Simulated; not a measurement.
# Mo2, PBE: a self-consistent calculation at fixed positions

Program: an electronic-structure code (development build), plane waves with its own PAW datasets. The system is an isolated atom, molecule or cluster in a periodic box.

## Input

Lengths are in Å, energies in eV and positions fractional. Keys for the starting density, mixing and convergence are left out.

```yaml
crystal:
  lattice:
    - [9.974907, 0.0, 0.0]
    - [0.0, 12.560104, 0.0]
    - [0.0, 0.0, 9.457313]
  atoms:
    - { symbol: Mo, position: [0.16398, 0.442885, 0.181159] }
    - { symbol: Mo, position: [0.150519, 0.662103, 0.058678] }
kpoints:
  mp_grid: { grid: [1, 1, 1], shift: [0.0, 0.0, 0.0] }
magnetization:
  spin_polarized: false
scf:
  occupations: { method: fermi_dirac, width: 0.0205 }
  lower_state_search: "off"
hamiltonian:
  pseudopotentials: { kind: paw }
  xc: pbe
basis:
  ecutwfc: 420
```

## Result

- Free energy: -9896.1437 eV per cell, -4948.0718 eV per atom (its zero depends on the PAW datasets)
- Energy extrapolated to zero smearing: -9896.1427 eV per cell
- Valence electrons: 28
- k-points at the start of the run: 1
- Spin: not polarised

Electrons near each atom are the smooth valence density's integral over a sphere (radii in Å: Mo 1.40). The spheres may overlap, only waves up to 11 Å⁻¹ are summed, and the values aren't ionic charges.

| Atom | Electrons |
|---|---|
| Mo 1 | 12.12 |
| Mo 2 | 12.12 |

Long-wave Fourier components of the smooth valence density, as its integral over the cell times exp(-iG·r), in electrons:

| h k l | d, Å | Re | Im |
|---|---|---|---|
| 0 1 0 | 12.560 | -19.8 | 6.79 |
| 1 0 0 | 9.975 | 14.4 | -21.8 |
| 0 0 1 | 9.457 | 17.6 | -16.5 |
| 1 1 0 | 7.811 | -5.06 | 19.6 |
| 1 -1 0 | 7.811 | -15.0 | 11.6 |
| 0 1 1 | 7.555 | -11.2 | 21.0 |
| 0 1 -1 | 7.555 | -11.2 | -5.07 |
| 1 0 1 | 6.863 | -3.78 | -21.9 |
| 1 0 -1 | 6.863 | 22.4 | -5.34 |
| 0 2 0 | 6.280 | 4.06 | -3.15 |
| 1 1 1 | 6.023 | 10.9 | 19.9 |
| 1 1 -1 | 6.023 | -10.5 | 6.62 |
| 1 -1 1 | 6.023 | -1.69 | 10.6 |
| 1 -1 -1 | 6.023 | -22.0 | -2.10 |

This state isn't known to be the ground state.
